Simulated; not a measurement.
# Ga2HoOs2, a composed functional: a self-consistent calculation at fixed positions

Program: an electronic-structure code (development build), plane waves with its own PAW datasets. The cell is a known structure type with other elements put in, then strained and with its atoms displaced. It was generated, and needn't be a real material.

## Input

Lengths are in Å, energies in eV and positions fractional. Keys for the starting density, mixing and convergence are left out.

```yaml
crystal:
  lattice:
    - [0.023979, 4.240144, -0.005783]
    - [4.256371, 0.023979, 0.003836]
    - [2.135236, 2.139507, -5.409533]
  atoms:
    - { symbol: Ga, position: [0.350137, 0.318812, 0.240315] }
    - { symbol: Ga, position: [0.571299, 0.580207, 0.823768] }
    - { symbol: Ho, position: [0.983594, 0.960943, 0.014597] }
    - { symbol: Os, position: [0.812818, 0.218772, 0.510949] }
    - { symbol: Os, position: [0.216366, 0.723317, 0.479893] }
kpoints:
  mp_grid: { grid: [5, 5, 4], shift: [0.0, 0.0, 0.0] }
magnetization:
  spin_polarized: false
scf:
  occupations: { method: tetrahedron }
hamiltonian:
  pseudopotentials: { kind: paw }
  xc: { exchange: r2scan, correlation: pbe }
basis:
  ecutwfc: 500
```

## Result

- Free energy: -41695.3402 eV per cell, -8339.0680 eV per atom (its zero depends on the PAW datasets)
- Valence electrons: 79
- k-points at the start of the run: 51
- Spin: not polarised

Electrons near each atom are the smooth valence density's integral over a sphere (radii in Å: Ga 1.40, Ho 1.40, Os 1.40). The spheres may overlap, only waves up to 11 Å⁻¹ are summed, and the values aren't ionic charges.

| Atom | Electrons |
|---|---|
| Ga 1 | 12.85 |
| Ga 2 | 12.28 |
| Ho 3 | 18.81 |
| Os 4 | 14.77 |
| Os 5 | 14.73 |

Long-wave Fourier components of the smooth valence density, as its integral over the cell times exp(-iG·r), in electrons:

| h k l | d, Å | Re | Im |
|---|---|---|---|
| 0 0 1 | 5.409 | -3.00 | -3.61 |
| 0 1 0 | 3.963 | 2.29 | -0.50 |
| 0 1 1 | 3.958 | -0.70 | 0.70 |
| 1 0 1 | 3.951 | -10.1 | -0.04 |
| 1 0 0 | 3.944 | 7.05 | -2.89 |
| 1 1 1 | 3.021 | 13.0 | 7.85 |
| 1 -1 0 | 2.987 | 14.8 | 1.50 |
| 0 1 -1 | 2.754 | 18.1 | 8.45 |
| 1 0 2 | 2.751 | 26.4 | -2.18 |
| 0 1 2 | 2.749 | 13.5 | -0.25 |
| 1 0 -1 | 2.743 | 15.5 | 6.01 |
| 0 0 2 | 2.704 | 14.2 | 4.48 |
| 1 1 2 | 2.638 | 33.4 | 5.28 |
| 1 1 0 | 2.637 | 27.2 | 6.00 |

This state isn't known to be the ground state.
